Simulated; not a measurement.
# Ga2H2Ge2Ca2, PBE: a self-consistent calculation at fixed positions

Program: an electronic-structure code (development build), plane waves with its own PAW datasets. The cell is strained, with displaced atoms. It was generated, and needn't be a real material.

## Input

Lengths are in Å, energies in eV and positions fractional. Keys for the starting density, mixing and convergence are left out.

```yaml
crystal:
  lattice:
    - [2.103006, 3.580626, -4.82966]
    - [-2.066127, 3.555262, -0.00305]
    - [2.1095, 3.576232, 4.829177]
  atoms:
    - { symbol: Ga, position: [0.054947, 0.654326, 0.628981] }
    - { symbol: Ga, position: [0.556541, 0.666285, 0.126672] }
    - { symbol: H, position: [0.369999, 0.670233, 0.305092] }
    - { symbol: H, position: [0.857265, 0.676118, 0.802257] }
    - { symbol: Ge, position: [0.447136, 0.326729, 0.879522] }
    - { symbol: Ge, position: [0.947232, 0.353079, 0.377741] }
    - { symbol: Ca, position: [0.008411, 0.01793, 0.005413] }
    - { symbol: Ca, position: [0.494062, 0.012602, 0.502953] }
kpoints:
  mp_grid: { grid: [3, 5, 3], shift: [0.5, 0.5, 0.5] }
magnetization:
  spin_polarized: false
scf:
  occupations: { method: fermi_dirac }
  lower_state_search: "off"
hamiltonian:
  pseudopotentials: { kind: paw }
  xc: pbe
basis:
  ecutwfc: 420
```

## Result

- Free energy: -19824.8153 eV per cell, -2478.1019 eV per atom (its zero depends on the PAW datasets)
- Energy extrapolated to zero smearing: -19824.8139 eV per cell
- Valence electrons: 76
- k-points at the start of the run: 23
- Spin: not polarised

Electrons near each atom are the smooth valence density's integral over a sphere (radii in Å: Ga 1.40, H 0.66, Ge 1.40, Ca 1.40). The spheres may overlap, only waves up to 11 Å⁻¹ are summed, and the values aren't ionic charges.

| Atom | Electrons |
|---|---|
| Ga 1 | 12.25 |
| Ga 2 | 12.28 |
| H 3 | 0.67 |
| H 4 | 0.66 |
| Ge 5 | 13.11 |
| Ge 6 | 13.10 |
| Ca 7 | 8.46 |
| Ca 8 | 8.47 |

Long-wave Fourier components of the smooth valence density, as its integral over the cell times exp(-iG·r), in electrons:

| h k l | d, Å | Re | Im |
|---|---|---|---|
| 0 0 1 | 5.794 | 0.20 | -0.11 |
| 1 0 0 | 5.790 | -0.01 | -0.59 |
| 1 0 -1 | 4.829 | -24.8 | -0.04 |
| 1 1 0 | 3.785 | -2.71 | -0.62 |
| 0 1 1 | 3.781 | 2.21 | -0.12 |
| 1 0 1 | 3.619 | -5.99 | 0.03 |
| 0 1 0 | 3.584 | -10.1 | -1.08 |
| 1 1 1 | 3.567 | -10.1 | -1.05 |
| 1 0 -2 | 2.942 | -0.50 | -0.31 |
| 2 0 -1 | 2.941 | 0.01 | -1.01 |
| 0 0 2 | 2.897 | 9.91 | 1.49 |
| 2 0 0 | 2.895 | 39.2 | 1.38 |
| 1 1 -1 | 2.880 | 41.5 | 1.42 |
| 1 -1 -1 | 2.876 | 14.1 | -0.73 |

This state isn't known to be the ground state.
